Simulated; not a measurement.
# W2Zn2O8, PBE: a self-consistent calculation at fixed positions

Program: an electronic-structure code (development build), plane waves with its own PAW datasets. The cell is strained, with displaced atoms. It was generated, and needn't be a real material.

## Input

Lengths are in Å, energies in eV and positions fractional. Keys for the starting density, mixing and convergence are left out.

```yaml
crystal:
  lattice:
    - [4.566522, 0.052411, 0.015411]
    - [0.063908, 5.797979, 0.120139]
    - [-0.035309, 0.102921, 5.069233]
  atoms:
    - { symbol: W, position: [0.994327, 0.184185, 0.246326] }
    - { symbol: W, position: [0.995526, 0.819635, 0.747305] }
    - { symbol: Zn, position: [0.494969, 0.687682, 0.259545] }
    - { symbol: Zn, position: [0.507427, 0.302797, 0.752283] }
    - { symbol: O, position: [0.212442, 0.108841, 0.934897] }
    - { symbol: O, position: [0.775911, 0.103514, 0.568777] }
    - { symbol: O, position: [0.790304, 0.894971, 0.061767] }
    - { symbol: O, position: [0.225357, 0.894891, 0.443558] }
    - { symbol: O, position: [0.258959, 0.379455, 0.39729] }
    - { symbol: O, position: [0.747684, 0.380157, 0.095301] }
    - { symbol: O, position: [0.740933, 0.629701, 0.610804] }
    - { symbol: O, position: [0.261423, 0.625878, 0.906279] }
kpoints:
  mp_grid: { grid: [4, 3, 4], shift: [0.0, 0.5, 0.0] }
magnetization:
  spin_polarized: false
scf:
  occupations: { method: fermi_dirac }
  lower_state_search: "off"
hamiltonian:
  pseudopotentials: { kind: paw }
  xc: pbe
basis:
  ecutwfc: 420
```

## Result

- Free energy: -31950.1207 eV per cell, -2662.5101 eV per atom (its zero depends on the PAW datasets)
- Energy extrapolated to zero smearing: -31950.1207 eV per cell
- Valence electrons: 100
- k-points at the start of the run: 26
- Spin: not polarised

Electrons near each atom are the smooth valence density's integral over a sphere (radii in Å: W 1.40, Zn 1.40, O 0.95). The spheres may overlap, only waves up to 11 Å⁻¹ are summed, and the values aren't ionic charges.

| Atom | Electrons |
|---|---|
| W 1 | 13.47 |
| W 2 | 13.63 |
| Zn 3 | 11.42 |
| Zn 4 | 11.49 |
| O 5 | 5.77 |
| O 6 | 5.80 |
| O 7 | 5.78 |
| O 8 | 5.80 |
| O 9 | 5.71 |
| O 10 | 5.82 |
| O 11 | 5.78 |
| O 12 | 5.76 |

Long-wave Fourier components of the smooth valence density, as its integral over the cell times exp(-iG·r), in electrons:

| h k l | d, Å | Re | Im |
|---|---|---|---|
| 0 1 0 | 5.793 | 3.52 | 0.01 |
| 0 0 1 | 5.066 | 0.08 | 0.71 |
| 1 0 0 | 4.566 | 3.34 | 0.70 |
| 0 1 1 | 3.894 | -2.72 | 0.09 |
| 0 1 -1 | 3.738 | 1.82 | -2.18 |
| 1 1 0 | 3.626 | 17.8 | 0.26 |
| 1 -1 0 | 3.547 | 16.4 | 0.45 |
| 1 0 -1 | 3.399 | 2.53 | 0.42 |
| 1 0 1 | 3.384 | 0.03 | 0.21 |
| 1 1 1 | 2.980 | -26.2 | -0.53 |
| 1 -1 -1 | 2.945 | -27.2 | -0.58 |
| 1 1 -1 | 2.918 | 26.7 | 0.58 |
| 0 2 0 | 2.897 | -17.0 | -0.55 |
| 1 -1 1 | 2.868 | 27.1 | -0.15 |

This state isn't known to be the ground state.
